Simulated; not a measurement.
# Au2Na2Ba8O15, PBE: a self-consistent calculation at fixed positions

Program: an electronic-structure code (development build), plane waves with its own PAW datasets. The cell is a crystal's, with a point defect. It was generated, and needn't be a real material.

## Input

Lengths are in Å, energies in eV and positions fractional. Keys for the starting density, mixing and convergence are left out.

```yaml
crystal:
  lattice:
    - [-0.036762, 12.180258, 0.172619]
    - [5.952935, -0.018381, -0.045201]
    - [3.02585, 2.924032, -7.927298]
  atoms:
    - { symbol: Au, position: [0.999152, 0.99561, 0.005906] }
    - { symbol: Au, position: [0.494602, 0.00851, 0.999295] }
    - { symbol: Na, position: [0.246374, 0.508655, 0.999696] }
    - { symbol: Na, position: [0.74695, 0.502617, 0.995117] }
    - { symbol: Ba, position: [0.303208, 0.095949, 0.773058] }
    - { symbol: Ba, position: [0.800411, 0.10789, 0.758599] }
    - { symbol: Ba, position: [0.063305, 0.623169, 0.764514] }
    - { symbol: Ba, position: [0.557988, 0.613038, 0.764048] }
    - { symbol: Ba, position: [0.19311, 0.891194, 0.236325] }
    - { symbol: Ba, position: [0.68308, 0.883628, 0.239378] }
    - { symbol: Ba, position: [0.437066, 0.360226, 0.231275] }
    - { symbol: Ba, position: [0.935876, 0.379379, 0.235929] }
    - { symbol: O, position: [0.173416, 0.369333, 0.294937] }
    - { symbol: O, position: [0.664978, 0.351805, 0.301989] }
    - { symbol: O, position: [0.316036, 0.647958, 0.706343] }
    - { symbol: O, position: [0.824614, 0.659084, 0.701136] }
    - { symbol: O, position: [0.129688, 0.24501, 0.495331] }
    - { symbol: O, position: [0.632827, 0.254952, 0.477217] }
    - { symbol: O, position: [0.380224, 0.755217, 0.505763] }
    - { symbol: O, position: [0.871085, 0.752887, 0.518589] }
    - { symbol: O, position: [0.101771, 0.229812, 0.011211] }
    - { symbol: O, position: [0.113837, 0.76964, 0.000587] }
    - { symbol: O, position: [0.610044, 0.73446, 0.01084] }
    - { symbol: O, position: [0.382845, 0.76925, 0.986717] }
    - { symbol: O, position: [0.883601, 0.78104, 0.012713] }
    - { symbol: O, position: [0.396006, 0.23545, 0.991728] }
    - { symbol: O, position: [0.889634, 0.24189, 0.004454] }
kpoints:
  mp_grid: { grid: [2, 3, 3], shift: [0.0, 0.0, 0.0] }
magnetization:
  spin_polarized: false
scf:
  occupations: { method: fermi_dirac }
  lower_state_search: "off"
hamiltonian:
  pseudopotentials: { kind: paw }
  xc: pbe
basis:
  ecutwfc: 420
```

## Result

- Free energy: -85382.2042 eV per cell, -3162.3039 eV per atom (its zero depends on the PAW datasets)
- Energy extrapolated to zero smearing: -85382.2017 eV per cell
- Valence electrons: 226
- k-points at the start of the run: 10
- Spin: not polarised

Electrons near each atom are the smooth valence density's integral over a sphere (radii in Å: Au 1.40, Na 1.40, Ba 1.40, O 0.95). The spheres may overlap, only waves up to 11 Å⁻¹ are summed, and the values aren't ionic charges.

| Atom | Electrons |
|---|---|
| Au 1 | 18.74 |
| Au 2 | 18.39 |
| Na 3 | 8.54 |
| Na 4 | 8.47 |
| Ba 5 | 7.35 |
| Ba 6 | 7.31 |
| Ba 7 | 7.33 |
| Ba 8 | 7.34 |
| Ba 9 | 7.32 |
| Ba 10 | 7.32 |
| Ba 11 | 7.35 |
| Ba 12 | 7.35 |
| O 13 | 5.51 |
| O 14 | 5.73 |
| O 15 | 5.51 |
| O 16 | 5.66 |
| O 17 | 5.43 |
| O 18 | 5.66 |
| O 19 | 5.43 |
| O 20 | 5.58 |
| O 21 | 5.70 |
| O 22 | 5.67 |
| O 23 | 5.58 |
| O 24 | 5.64 |
| O 25 | 5.71 |
| O 26 | 5.76 |
| O 27 | 5.63 |

Long-wave Fourier components of the smooth valence density, as its integral over the cell times exp(-iG·r), in electrons:

| h k l | d, Å | Re | Im |
|---|---|---|---|
| 1 0 0 | 11.479 | 3.55 | -4.41 |
| 0 0 1 | 7.945 | 69.2 | -1.08 |
| 1 0 1 | 7.883 | 5.00 | -5.82 |
| 2 0 0 | 5.739 | 8.67 | 4.48 |
| 1 0 -1 | 5.701 | 3.16 | -4.71 |
| 2 0 1 | 5.632 | 9.42 | 3.98 |
| 0 1 1 | 5.601 | 2.48 | 5.01 |
| 0 1 0 | 5.547 | 8.34 | 6.27 |
| 1 -1 0 | 5.263 | 3.32 | 0.73 |
| 1 1 1 | 5.263 | -1.68 | -3.69 |
| 1 -1 -1 | 4.833 | 3.82 | 1.63 |
| 1 1 0 | 4.763 | -1.39 | -4.04 |
| 2 -1 0 | 4.269 | 37.2 | 6.82 |
| 2 1 1 | 4.244 | 48.1 | -3.06 |

This state isn't known to be the ground state.
